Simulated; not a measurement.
# HoTl3, a composed functional: a self-consistent calculation at fixed positions

Program: an electronic-structure code (development build), plane waves with its own PAW datasets. The cell matches entry 1522648 of the Crystallography Open Database, at 0.979 times its volume per atom.

## Input

Lengths are in Å, energies in eV and positions fractional. Keys for the starting density, mixing and convergence are left out.

```yaml
crystal:
  lattice:
    - [4.63231015, 0.0, 0.0]
    - [0.0, 4.63231015, 0.0]
    - [0.0, 0.0, 4.63231015]
  atoms:
    - { symbol: Ho, position: [0.0, 0.0, 0.0], spin: 4.0 }
    - { symbol: Tl, position: [0.0, 0.5, 0.5] }
    - { symbol: Tl, position: [0.5, 0.0, 0.5] }
    - { symbol: Tl, position: [0.5, 0.5, 0.0] }
kpoints:
  mp_grid: { grid: [2, 2, 2], shift: [0, 0, 0] }
magnetization:
  spin_polarized: true
scf:
  occupations: { method: fermi_dirac }
hamiltonian:
  pseudopotentials: { kind: paw }
  xc:
    exchange: pbe
    correlation: pbe
    exx: { coeff: 0.496, omega: 0.292 }
basis:
  ecutwfc: 420
```

## Result

The hybrid ran on the mesh above. Its free energy and density were then corrected to a 4×4×4 mesh, by adding the change that a PBE run showed between the two meshes.

- Free energy: -45676.1435 eV per cell, -11419.0359 eV per atom (its zero depends on the PAW datasets)
- Valence electrons: 60
- Spin: collinear
- Total spin moment of the cell: about 3.8 μB

Electrons near each atom are the smooth valence density's integral over a sphere (radii in Å: Ho 1.40, Tl 1.40). The spheres may overlap, only waves up to 11 Å⁻¹ are summed, and the values aren't ionic charges. The spin moments are the program's own, from other spheres that don't overlap.

| Atom | Electrons | Spin moment, μB |
|---|---|---|
| Ho 1 | 18.69 | 4.14 |
| Tl 2 | 11.38 | 0.00 |
| Tl 3 | 11.37 | 0.03 |
| Tl 4 | 11.38 | 0.00 |

Long-wave Fourier components of the smooth valence density, as its integral over the cell times exp(-iG·r), in electrons:

| h k l | d, Å | Re | Im |
|---|---|---|---|
| 0 0 1 | 4.632 | 7.09 | 0.00 |
| 0 1 0 | 4.632 | 7.06 | 0.00 |
| 1 0 0 | 4.632 | 7.09 | 0.00 |
| 0 1 1 | 3.276 | 6.46 | 0.00 |
| 0 1 -1 | 3.276 | 6.45 | 0.00 |
| 1 0 1 | 3.276 | 6.45 | 0.00 |
| 1 0 -1 | 3.276 | 6.45 | 0.00 |
| 1 1 0 | 3.276 | 6.45 | 0.00 |
| 1 -1 0 | 3.276 | 6.46 | 0.00 |
| 1 1 1 | 2.675 | 30.3 | 0.00 |
| 1 1 -1 | 2.675 | 30.3 | 0.00 |
| 1 -1 1 | 2.675 | 30.3 | 0.00 |
| 1 -1 -1 | 2.675 | 30.3 | 0.00 |
| 0 0 2 | 2.316 | 25.5 | 0.00 |

This state isn't known to be the ground state. An open f shell has many self-consistent states, and a run often ends in a higher one.
